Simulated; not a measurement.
# Pd3Pb3, PBE: a self-consistent calculation at fixed positions

Program: an electronic-structure code (development build), plane waves with its own PAW datasets. The cell is a known structure type with other elements put in, at an estimated volume. It was generated, and needn't be a real material.

## Input

Lengths are in Å, energies in eV and positions fractional. Keys for the starting density, mixing and convergence are left out.

```yaml
crystal:
  lattice:
    - [2.85130178, 4.93859727, 0.0]
    - [-2.85130178, 4.93859727, 0.0]
    - [0.0, 0.0, 4.44718741]
  atoms:
    - { symbol: Pd, position: [0.5, 0.5, 0.0] }
    - { symbol: Pd, position: [0.5, 0.0, 0.0] }
    - { symbol: Pd, position: [0.0, 0.5, 0.0] }
    - { symbol: Pb, position: [0.3333, 0.3334, 0.5] }
    - { symbol: Pb, position: [0.6666, 0.6667, 0.5] }
    - { symbol: Pb, position: [0.0, 0.0, 0.0] }
kpoints:
  mp_grid: { grid: [4, 4, 4], shift: [0.0, 0.0, 0.0] }
magnetization:
  spin_polarized: true
  magnetic_field: 4.92
scf:
  occupations: { method: fermi_dirac }
hamiltonian:
  pseudopotentials: { kind: paw }
  xc: pbe
basis:
  ecutwfc: 420
```

## Result

- Free energy: -56638.4984 eV per cell, -9439.7497 eV per atom (its zero depends on the PAW datasets)
- Energy extrapolated to zero smearing: -56638.4575 eV per cell
- Valence electrons: 96
- k-points at the start of the run: 21
- Spin: collinear, with every site's spin moment under 0.01 μB

Electrons near each atom are the smooth valence density's integral over a sphere (radii in Å: Pd 1.40, Pb 1.40). The spheres may overlap, only waves up to 11 Å⁻¹ are summed, and the values aren't ionic charges.

| Atom | Electrons |
|---|---|
| Pd 1 | 17.46 |
| Pd 2 | 17.46 |
| Pd 3 | 17.46 |
| Pb 4 | 12.18 |
| Pb 5 | 12.18 |
| Pb 6 | 12.05 |

Long-wave Fourier components of the smooth valence density, as the integral over the cell of the density times exp(-iG·r), in electrons:

| h k l | d, Å | Re | Im |
|---|---|---|---|
| 0 1 0 | 4.939 | -15.2 | 0.00 |
| 1 0 0 | 4.939 | -15.2 | 0.00 |
| 1 1 0 | 4.939 | -15.2 | 0.00 |
| 0 0 1 | 4.447 | 33.7 | 0.00 |
| 0 1 1 | 3.305 | 3.90 | 0.00 |
| 0 1 -1 | 3.305 | 3.90 | 0.00 |
| 1 0 1 | 3.305 | 3.90 | 0.00 |
| 1 0 -1 | 3.305 | 3.90 | 0.00 |
| 1 1 1 | 3.305 | 3.89 | 0.00 |
| 1 1 -1 | 3.305 | 3.89 | 0.00 |
| 1 -1 0 | 2.851 | 9.93 | 0.01 |
| 1 2 0 | 2.851 | 9.93 | 0.00 |
| 2 1 0 | 2.851 | 9.93 | 0.00 |
| 0 2 0 | 2.469 | 29.1 | 0.00 |

This state isn't known to be the ground state.
